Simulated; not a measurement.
# TePt2Cl6Br, RPBE: a self-consistent calculation at fixed positions

Program: an electronic-structure code (development build), plane waves with its own PAW datasets. The cell is a crystal's, with a point defect. It was generated, and needn't be a real material.

## Input

Lengths are in Å, energies in eV and positions fractional. Keys for the starting density, mixing and convergence are left out.

```yaml
crystal:
  lattice:
    - [-0.007072, 4.954851, 4.979173]
    - [4.945704, -0.001631, 4.973732]
    - [4.927409, 4.931115, 0.016664]
  atoms:
    - { symbol: Te, position: [0.982959, 0.004618, 0.99658] }
    - { symbol: Pt, position: [0.244983, 0.240582, 0.232887] }
    - { symbol: Pt, position: [0.731322, 0.765136, 0.743834] }
    - { symbol: Cl, position: [0.784619, 0.215665, 0.243014] }
    - { symbol: Cl, position: [0.23364, 0.77311, 0.218482] }
    - { symbol: Cl, position: [0.234983, 0.767793, 0.752549] }
    - { symbol: Cl, position: [0.761933, 0.245301, 0.751806] }
    - { symbol: Cl, position: [0.245971, 0.239205, 0.750231] }
    - { symbol: Cl, position: [0.760941, 0.770998, 0.22991] }
    - { symbol: Br, position: [0.520661, 0.468337, 0.528671] }
kpoints:
  mp_grid: { grid: [3, 3, 3], shift: [0.0, 0.5, 0.0] }
magnetization:
  spin_polarized: false
scf:
  occupations: { method: fermi_dirac }
  lower_state_search: "off"
hamiltonian:
  pseudopotentials: { kind: paw }
  xc: rpbe
total_charge: -1
basis:
  ecutwfc: 420
```

## Result

- Free energy: -41335.2763 eV per cell, -4133.5276 eV per atom (its zero depends on the PAW datasets)
- Energy extrapolated to zero smearing: -41335.0991 eV per cell
- Valence electrons: 102
- k-points at the start of the run: 14
- Spin: not polarised

Electrons near each atom are the smooth valence density's integral over a sphere (radii in Å: Te 1.40, Pt 1.40, Cl 1.28, Br 1.40). The spheres may overlap, only waves up to 11 Å⁻¹ are summed, and the values aren't ionic charges.

| Atom | Electrons |
|---|---|
| Te 1 | 14.58 |
| Pt 2 | 16.61 |
| Pt 3 | 16.61 |
| Cl 4 | 6.35 |
| Cl 5 | 6.29 |
| Cl 6 | 6.29 |
| Cl 7 | 6.41 |
| Cl 8 | 6.27 |
| Cl 9 | 6.34 |
| Br 10 | 6.28 |

Long-wave Fourier components of the smooth valence density, as its integral over the cell times exp(-iG·r), in electrons:

| h k l | d, Å | Re | Im |
|---|---|---|---|
| 1 0 0 | 5.730 | 9.84 | 1.81 |
| 0 1 0 | 5.722 | 14.4 | -1.47 |
| 1 1 1 | 5.719 | 8.31 | 1.66 |
| 0 0 1 | 5.694 | 11.3 | 1.51 |
| 1 1 0 | 4.968 | -1.21 | -0.36 |
| 1 0 1 | 4.944 | -1.18 | -5.46 |
| 0 1 1 | 4.940 | -0.93 | -1.60 |
| 2 1 1 | 3.512 | 29.7 | 5.43 |
| 1 2 1 | 3.507 | 30.2 | 3.44 |
| 1 -1 0 | 3.503 | 30.4 | 2.92 |
| 1 0 -1 | 3.499 | 30.4 | 1.74 |
| 0 1 -1 | 3.497 | 30.2 | 0.84 |
| 1 1 2 | 3.486 | 29.6 | 4.48 |
| 2 2 1 | 2.997 | 7.92 | 2.22 |

This state isn't known to be the ground state.
